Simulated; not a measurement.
# PdSbMn, PBE0: a self-consistent calculation at fixed positions

Program: an electronic-structure code (development build), plane waves with its own PAW datasets. The cell is a known structure type with other elements put in, at an estimated volume. It was generated, and needn't be a real material.

## Input

Lengths are in Å, energies in eV and positions fractional. Keys for the starting density, mixing and convergence are left out.

```yaml
crystal:
  lattice:
    - [0.0, 3.051923, 3.051923]
    - [3.051923, 0.0, 3.051923]
    - [3.051923, 3.051923, 0.0]
  atoms:
    - { symbol: Pd, position: [0.5, 0.5, 0.5] }
    - { symbol: Sb, position: [0.0, 0.0, 0.0] }
    - { symbol: Mn, position: [0.25, 0.25, 0.25] }
kpoints:
  mp_grid: { grid: [3, 3, 3], shift: [0, 0, 0] }
magnetization:
  spin_polarized: false
scf:
  occupations: { method: cold, width: 0.0506 }
hamiltonian:
  pseudopotentials: { kind: paw }
  xc: pbe0
basis:
  ecutwfc: 420
```

## Result

The hybrid ran on the mesh above. Its free energy and density were then corrected to a 5×5×5 mesh, by adding the change that a PBE run showed between the two meshes.

- Free energy: -17358.3133 eV per cell, -5786.1044 eV per atom (its zero depends on the PAW datasets)
- Valence electrons: 48
- k-points at the start of the run: 4
- Spin: not polarised

Electrons near each atom are the smooth valence density's integral over a sphere (radii in Å: Pd 1.40, Sb 1.40, Mn 1.40). The spheres may overlap, only waves up to 11 Å⁻¹ are summed, and the values aren't ionic charges.

| Atom | Electrons |
|---|---|
| Pd 1 | 17.29 |
| Sb 2 | 13.23 |
| Mn 3 | 14.61 |

Long-wave Fourier components of the smooth valence density, as its integral over the cell times exp(-iG·r), in electrons:

| h k l | d, Å | Re | Im |
|---|---|---|---|
| 0 1 0 | 3.524 | -3.02 | -11.4 |
| 1 0 0 | 3.524 | -3.02 | -11.4 |
| 0 0 1 | 3.524 | -3.02 | -11.4 |
| 1 1 1 | 3.524 | -3.02 | 11.4 |
| 0 1 1 | 3.052 | 10.3 | 0.00 |
| 1 0 1 | 3.052 | 10.3 | 0.00 |
| 1 1 0 | 3.052 | 10.3 | 0.00 |
| 0 1 -1 | 2.158 | 22.7 | 0.00 |
| 1 0 -1 | 2.158 | 22.7 | 0.00 |
| 1 1 2 | 2.158 | 22.7 | 0.00 |
| 1 2 1 | 2.158 | 22.7 | 0.00 |
| 1 -1 0 | 2.158 | 22.7 | 0.00 |
| 2 1 1 | 2.158 | 22.7 | 0.00 |
| 0 2 1 | 1.840 | -1.27 | 6.78 |

A later search on this cell and these settings reached a state 33 meV per atom lower, so the state above isn't the ground state.
